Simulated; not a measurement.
# OH2, a composed functional: a self-consistent calculation at fixed positions

Program: an electronic-structure code (development build), plane waves with its own PAW datasets. The system is an isolated atom, molecule or cluster in a periodic box.

## Input

Lengths are in Å, energies in eV and positions fractional. Keys for the starting density, mixing and convergence are left out.

```yaml
crystal:
  lattice:
    - [13.183489, 0.0, 0.0]
    - [0.0, 12.223098, 0.0]
    - [0.0, 0.0, 12.756735]
  atoms:
    - { symbol: O, position: [0.473324122, 0.513310332, 0.466330571] }
    - { symbol: H, position: [0.548764681, 0.498548458, 0.467548721] }
    - { symbol: H, position: [0.451235319, 0.486689668, 0.533669429] }
kpoints:
  mp_grid: { grid: [1, 1, 1], shift: [0.0, 0.0, 0.0] }
magnetization:
  spin_polarized: false
scf:
  occupations: { method: fermi_dirac, width: 0.027 }
  lower_state_search: "off"
hamiltonian:
  pseudopotentials: { kind: paw }
  xc: { exchange: rpw86, correlation: pbe }
basis:
  ecutwfc: 420
```

## Result

- Free energy: -605.2947 eV per cell, -201.7649 eV per atom (its zero depends on the PAW datasets)
- Energy extrapolated to zero smearing: -605.2947 eV per cell
- Valence electrons: 8
- k-points at the start of the run: 1
- Spin: not polarised

Electrons near each atom are the smooth valence density's integral over a sphere (radii in Å: O 0.95, H 0.66). The spheres may overlap, only waves up to 11 Å⁻¹ are summed, and the values aren't ionic charges.

| Atom | Electrons |
|---|---|
| O 1 | 5.91 |
| H 2 | 0.95 |
| H 3 | 1.06 |

Long-wave Fourier components of the smooth valence density, as its integral over the cell times exp(-iG·r), in electrons:

| h k l | d, Å | Re | Im |
|---|---|---|---|
| 1 0 0 | 13.184 | -7.69 | -1.08 |
| 0 0 1 | 12.757 | -7.65 | -1.36 |
| 0 1 0 | 12.223 | -7.77 | 0.48 |
| 1 0 1 | 9.168 | 7.20 | 2.34 |
| 1 0 -1 | 9.168 | 7.52 | -0.28 |
| 1 1 0 | 8.963 | 7.54 | 0.59 |
| 1 -1 0 | 8.963 | 7.40 | 1.51 |
| 0 1 1 | 8.826 | 7.54 | 0.86 |
| 0 1 -1 | 8.826 | 7.33 | -1.77 |
| 1 1 1 | 7.334 | -7.17 | -1.85 |
| 1 1 -1 | 7.334 | -7.27 | 0.73 |
| 1 -1 1 | 7.334 | -6.83 | -2.70 |
| 1 -1 -1 | 7.334 | -7.34 | -0.19 |
| 2 0 0 | 6.592 | 6.84 | 2.00 |

This state isn't known to be the ground state.
